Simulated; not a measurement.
# HoPt, PBE: a self-consistent calculation at fixed positions

Program: an electronic-structure code (development build), plane waves with its own PAW datasets. The cell is a known structure type with other elements put in, at an estimated volume. It was generated, and needn't be a real material.

## Input

Lengths are in Å, energies in eV and positions fractional. Keys for the starting density, mixing and convergence are left out.

```yaml
crystal:
  lattice:
    - [0.0, 2.808615, 2.808615]
    - [2.808615, 0.0, 2.808615]
    - [2.808615, 2.808615, 0.0]
  atoms:
    - { symbol: Ho, position: [0.0, 0.0, 0.0] }
    - { symbol: Pt, position: [0.5, 0.5, 0.5] }
kpoints:
  mp_grid: { grid: [6, 6, 6], shift: [0.0, 0.0, 0.0] }
magnetization:
  spin_polarized: false
scf:
  occupations: { method: fermi_dirac, width: 0.0113 }
  lower_state_search: "off"
hamiltonian:
  pseudopotentials: { kind: paw }
  xc: pbe
basis:
  ecutwfc: 420
```

## Result

- Free energy: -23841.3046 eV per cell, -11920.6523 eV per atom (its zero depends on the PAW datasets)
- Energy extrapolated to zero smearing: -23841.2933 eV per cell
- Valence electrons: 39
- k-points at the start of the run: 16
- Spin: not polarised

Electrons near each atom are the smooth valence density's integral over a sphere (radii in Å: Ho 1.40, Pt 1.40). The spheres may overlap, only waves up to 11 Å⁻¹ are summed, and the values aren't ionic charges.

| Atom | Electrons |
|---|---|
| Ho 1 | 19.10 |
| Pt 2 | 17.11 |

Long-wave Fourier components of the smooth valence density, as the integral over the cell of the density times exp(-iG·r), in electrons:

| h k l | d, Å | Re | Im |
|---|---|---|---|
| 1 1 1 | 3.243 | 2.61 | 0.00 |
| 0 0 1 | 3.243 | 2.61 | 0.00 |
| 0 1 0 | 3.243 | 2.61 | 0.00 |
| 1 0 0 | 3.243 | 2.61 | 0.00 |
| 0 1 1 | 2.809 | 23.2 | 0.00 |
| 1 0 1 | 2.809 | 23.2 | 0.00 |
| 1 1 0 | 2.809 | 23.2 | 0.00 |
| 1 1 2 | 1.986 | 15.6 | 0.00 |
| 1 2 1 | 1.986 | 15.6 | 0.00 |
| 1 -1 0 | 1.986 | 15.6 | 0.00 |
| 2 1 1 | 1.986 | 15.6 | 0.00 |
| 0 1 -1 | 1.986 | 15.6 | 0.00 |
| 1 0 -1 | 1.986 | 15.6 | 0.00 |
| 1 -1 1 | 1.694 | 2.93 | 0.00 |

This state isn't known to be the ground state. Spin polarisation was switched off, and a magnetic state may lie much lower.
